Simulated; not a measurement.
# Mn2As2, PBE +U: a self-consistent calculation at fixed positions

Program: an electronic-structure code (development build), plane waves with its own PAW datasets. The cell is a known structure type with other elements put in, at an estimated volume. It was generated, and needn't be a real material.

## Input

Lengths are in Å, energies in eV and positions fractional. Keys for the starting density, mixing and convergence are left out.

```yaml
crystal:
  lattice:
    - [2.62816662, 2.62816662, 0.0]
    - [-2.62816662, 2.62816662, 0.0]
    - [0.0, 0.0, 5.25633323]
  atoms:
    - { symbol: Mn, position: [0.0, 0.0, 0.0], spin: 4.0 }
    - { symbol: Mn, position: [0.5, 0.5, 0.5], spin: 4.0 }
    - { symbol: As, position: [0.0, 0.0, 0.5] }
    - { symbol: As, position: [0.5, 0.5, 0.0] }
kpoints:
  mp_grid: { grid: [5, 5, 4], shift: [0.5, 0.5, 0.5] }
magnetization:
  spin_polarized: true
scf:
  occupations: { method: fermi_dirac, width: 0.026 }
hamiltonian:
  pseudopotentials: { kind: paw }
  xc: pbe
  hubbard:
    projectors: all-electron-ortho-atomic
    sites: [{ species: Mn, l: d, u_eff: 5.92 }]
basis:
  ecutwfc: 420
```

## Result

- Free energy: -17506.5009 eV per cell, -4376.6252 eV per atom (its zero depends on the PAW datasets)
- Energy extrapolated to zero smearing: -17506.5003 eV per cell
- Valence electrons: 60
- k-points at the start of the run: 12
- Spin: collinear
- Total spin moment of the cell: about 8.3 μB

Electrons near each atom are the smooth valence density's integral over a sphere (radii in Å: Mn 1.40, As 1.40). The spheres may overlap, only waves up to 11 Å⁻¹ are summed, and the values aren't ionic charges. The spin moments are the program's own, from other spheres that don't overlap.

| Atom | Electrons | Spin moment, μB |
|---|---|---|
| Mn 1 | 14.09 | 4.33 |
| Mn 2 | 14.09 | 4.33 |
| As 3 | 14.25 | -0.29 |
| As 4 | 14.25 | -0.29 |

Long-wave Fourier components of the smooth valence density, as its integral over the cell times exp(-iG·r), in electrons:

| h k l | d, Å | Re | Im |
|---|---|---|---|
| 0 1 1 | 3.035 | 0.39 | 0.00 |
| 0 1 -1 | 3.035 | 0.39 | 0.00 |
| 1 0 1 | 3.035 | 0.39 | 0.00 |
| 1 0 -1 | 3.035 | 0.39 | 0.00 |
| 1 1 0 | 2.628 | 37.1 | 0.00 |
| 1 -1 0 | 2.628 | 37.1 | 0.00 |
| 0 0 2 | 2.628 | 37.1 | 0.00 |
| 0 2 0 | 1.858 | 27.1 | 0.00 |
| 2 0 0 | 1.858 | 27.1 | 0.00 |
| 1 1 2 | 1.858 | 27.1 | 0.00 |
| 1 1 -2 | 1.858 | 27.1 | 0.00 |
| 1 -1 2 | 1.858 | 27.1 | 0.00 |
| 1 -1 -2 | 1.858 | 27.1 | 0.00 |
| 1 2 1 | 1.585 | 0.57 | 0.00 |

This state isn't known to be the ground state.
